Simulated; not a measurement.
# Os4Zn2, HSE06: a self-consistent calculation at fixed positions

Program: an electronic-structure code (development build), plane waves with its own PAW datasets. The cell is a known structure type with other elements put in, at an estimated volume. It was generated, and needn't be a real material.

## Input

Lengths are in Å, energies in eV and positions fractional. Keys for the starting density, mixing and convergence are left out.

```yaml
crystal:
  lattice:
    - [0.0, 0.0, 4.720855]
    - [3.180718, -3.180718, 2.360427]
    - [3.180718, 3.180718, -2.360427]
  atoms:
    - { symbol: Os, position: [0.667, 0.5, 0.834] }
    - { symbol: Os, position: [0.167, 0.166, 0.5] }
    - { symbol: Os, position: [0.333, 0.5, 0.166] }
    - { symbol: Os, position: [0.833, 0.834, 0.5] }
    - { symbol: Zn, position: [0.25, 0.0, 0.0] }
    - { symbol: Zn, position: [0.75, 0.0, 0.0] }
kpoints:
  mp_grid: { grid: [3, 2, 2], shift: [0, 0, 0] }
magnetization:
  spin_polarized: false
scf:
  occupations: { method: gaussian, width: 0.2116 }
hamiltonian:
  pseudopotentials: { kind: paw }
  xc: hse06
basis:
  ecutwfc: 420
```

## Result

The hybrid ran on the mesh above. Its free energy and density were then corrected to a 5×4×4 mesh, by adding the change that a PBE run showed between the two meshes.

- Free energy: -52174.7285 eV per cell, -8695.7881 eV per atom (its zero depends on the PAW datasets)
- Valence electrons: 88
- k-points at the start of the run: 6
- Spin: not polarised

Electrons near each atom are the smooth valence density's integral over a sphere (radii in Å: Os 1.40, Zn 1.40). The spheres may overlap, only waves up to 11 Å⁻¹ are summed, and the values aren't ionic charges.

| Atom | Electrons |
|---|---|
| Os 1 | 14.53 |
| Os 2 | 14.53 |
| Os 3 | 14.53 |
| Os 4 | 14.53 |
| Zn 5 | 11.96 |
| Zn 6 | 11.96 |

Long-wave Fourier components of the smooth valence density, as its integral over the cell times exp(-iG·r), in electrons:

| h k l | d, Å | Re | Im |
|---|---|---|---|
| 0 1 0 | 4.498 | 7.96 | 0.00 |
| 0 0 1 | 4.498 | 7.96 | 0.00 |
| 0 1 1 | 3.181 | -1.83 | 0.00 |
| 0 1 -1 | 3.181 | -1.82 | 0.00 |
| 1 0 1 | 2.437 | -20.9 | 0.00 |
| 1 1 1 | 2.437 | 20.9 | 0.00 |
| 1 2 0 | 2.437 | -20.9 | 0.00 |
| 1 -1 0 | 2.437 | 20.9 | 0.00 |
| 1 -1 -1 | 2.437 | -20.9 | 0.00 |
| 1 0 -2 | 2.437 | 20.9 | 0.00 |
| 1 2 -1 | 2.437 | 20.9 | 0.00 |
| 1 1 -2 | 2.437 | -20.9 | 0.00 |
| 2 1 -1 | 2.360 | 12.1 | 0.00 |
| 0 2 0 | 2.249 | 20.3 | 0.00 |

This state isn't known to be the ground state.
